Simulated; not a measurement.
# PdSc, a composed functional: a self-consistent calculation at fixed positions

Program: an electronic-structure code (development build), plane waves with its own PAW datasets. The cell is a known structure type with other elements put in, at an estimated volume. It was generated, and needn't be a real material.

## Input

Lengths are in Å, energies in eV and positions fractional. Keys for the starting density, mixing and convergence are left out.

```yaml
crystal:
  lattice:
    - [1.50854133, 2.61286677, 0.0]
    - [-1.50854133, 2.61286677, 0.0]
    - [0.0, 0.0, 4.52398777]
  atoms:
    - { symbol: Pd, position: [0.3333, 0.3334, 0.5] }
    - { symbol: Sc, position: [0.0, 0.0, 0.0] }
kpoints:
  mp_grid: { grid: [7, 7, 4], shift: [0.0, 0.0, 0.5] }
magnetization:
  spin_polarized: false
scf:
  occupations: { method: methfessel_paxton, width: 0.0735 }
  lower_state_search: "off"
hamiltonian:
  pseudopotentials: { kind: paw }
  xc: { exchange: { rpbe: 0.13, slater: 0.87 }, correlation: lyp }
basis:
  ecutwfc: 420
```

## Result

- Free energy: -8892.6864 eV per cell, -4446.3432 eV per atom (its zero depends on the PAW datasets)
- Energy extrapolated to zero smearing: -8892.6862 eV per cell
- Valence electrons: 29
- k-points at the start of the run: 32
- Spin: not polarised

Electrons near each atom are the smooth valence density's integral over a sphere (radii in Å: Pd 1.40, Sc 1.40). The spheres may overlap, only waves up to 11 Å⁻¹ are summed, and the values aren't ionic charges.

| Atom | Electrons |
|---|---|
| Pd 1 | 17.27 |
| Sc 2 | 9.74 |

Long-wave Fourier components of the smooth valence density, as its integral over the cell times exp(-iG·r), in electrons:

| h k l | d, Å | Re | Im |
|---|---|---|---|
| 0 0 1 | 4.524 | -6.42 | 0.00 |
| 0 1 0 | 2.613 | 0.41 | -8.91 |
| 1 0 0 | 2.613 | 0.42 | -8.91 |
| 1 1 0 | 2.613 | 0.42 | 8.91 |
| 0 1 1 | 2.263 | 9.11 | 7.49 |
| 0 1 -1 | 2.263 | 9.11 | 7.49 |
| 1 0 1 | 2.263 | 9.10 | 7.49 |
| 1 0 -1 | 2.263 | 9.10 | 7.49 |
| 1 1 1 | 2.263 | 9.10 | -7.49 |
| 1 1 -1 | 2.263 | 9.10 | -7.49 |
| 0 0 2 | 2.262 | 13.5 | 0.00 |
| 0 1 2 | 1.710 | 0.39 | -4.88 |
| 0 1 -2 | 1.710 | 0.39 | -4.88 |
| 1 0 2 | 1.710 | 0.39 | -4.88 |

This state isn't known to be the ground state.
